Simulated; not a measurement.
# H8Cl2N4Ba, PBE: a self-consistent calculation at fixed positions

Program: an electronic-structure code (development build), plane waves with its own PAW datasets. The cell is a known structure type with other elements put in, at an estimated volume. It was generated, and needn't be a real material.

## Input

Lengths are in Å, energies in eV and positions fractional. Keys for the starting density, mixing and convergence are left out.

```yaml
crystal:
  lattice:
    - [4.777821, 4.209159, 0.0]
    - [4.777821, -4.209159, 0.0]
    - [1.175355, 0.0, -4.229588]
  atoms:
    - { symbol: H, position: [0.325, 0.999, 0.464] }
    - { symbol: H, position: [0.001, 0.675, 0.536] }
    - { symbol: H, position: [0.675, 0.001, 0.536] }
    - { symbol: H, position: [0.999, 0.325, 0.464] }
    - { symbol: Cl, position: [0.2868, 0.2868, 0.0] }
    - { symbol: Cl, position: [0.7132, 0.7132, 0.0] }
    - { symbol: "N", position: [0.239, 0.855, 0.619] }
    - { symbol: "N", position: [0.145, 0.761, 0.381] }
    - { symbol: "N", position: [0.761, 0.145, 0.381] }
    - { symbol: "N", position: [0.855, 0.239, 0.619] }
    - { symbol: H, position: [0.384, 0.734, 0.67] }
    - { symbol: H, position: [0.266, 0.616, 0.33] }
    - { symbol: H, position: [0.616, 0.266, 0.33] }
    - { symbol: H, position: [0.734, 0.384, 0.67] }
    - { symbol: Ba, position: [0.0, 0.0, 0.0] }
kpoints:
  mp_grid: { grid: [3, 3, 4], shift: [0.0, 0.0, 0.5] }
magnetization:
  spin_polarized: false
scf:
  occupations: { method: fermi_dirac, width: 0.0197 }
  lower_state_search: "off"
hamiltonian:
  pseudopotentials: { kind: paw }
  xc: pbe
basis:
  ecutwfc: 420
```

## Result

- Free energy: -9772.8880 eV per cell, -651.5259 eV per atom (its zero depends on the PAW datasets)
- Energy extrapolated to zero smearing: -9772.8880 eV per cell
- Valence electrons: 52
- k-points at the start of the run: 12
- Spin: not polarised

Electrons near each atom are the smooth valence density's integral over a sphere (radii in Å: H 0.66, Cl 1.28, N 1.02, Ba 1.40). The spheres may overlap, only waves up to 11 Å⁻¹ are summed, and the values aren't ionic charges.

| Atom | Electrons |
|---|---|
| H 1 | 0.76 |
| H 2 | 0.76 |
| H 3 | 0.76 |
| H 4 | 0.76 |
| Cl 5 | 6.24 |
| Cl 6 | 6.24 |
| N 7 | 5.19 |
| N 8 | 5.19 |
| N 9 | 5.19 |
| N 10 | 5.19 |
| H 11 | 0.74 |
| H 12 | 0.74 |
| H 13 | 0.74 |
| H 14 | 0.74 |
| Ba 15 | 7.90 |

Long-wave Fourier components of the smooth valence density, as its integral over the cell times exp(-iG·r), in electrons:

| h k l | d, Å | Re | Im |
|---|---|---|---|
| 0 1 0 | 6.213 | 10.5 | 0.00 |
| 1 0 0 | 6.213 | 10.5 | 0.00 |
| 1 1 0 | 4.603 | 11.5 | 0.00 |
| 1 -1 0 | 4.209 | 0.61 | 0.00 |
| 0 1 1 | 3.833 | -0.56 | 0.00 |
| 1 0 1 | 3.833 | -0.56 | 0.00 |
| 1 1 1 | 3.637 | -5.33 | 0.00 |
| 0 1 -1 | 3.235 | -1.88 | 0.00 |
| 1 0 -1 | 3.235 | -1.88 | 0.00 |
| 0 2 0 | 3.106 | -12.0 | 0.00 |
| 2 0 0 | 3.106 | -12.0 | 0.00 |
| 1 -1 1 | 2.983 | 19.5 | 0.00 |
| 1 -1 -1 | 2.983 | 19.5 | 0.00 |
| 1 2 0 | 2.883 | 9.05 | 0.00 |

This state isn't known to be the ground state.
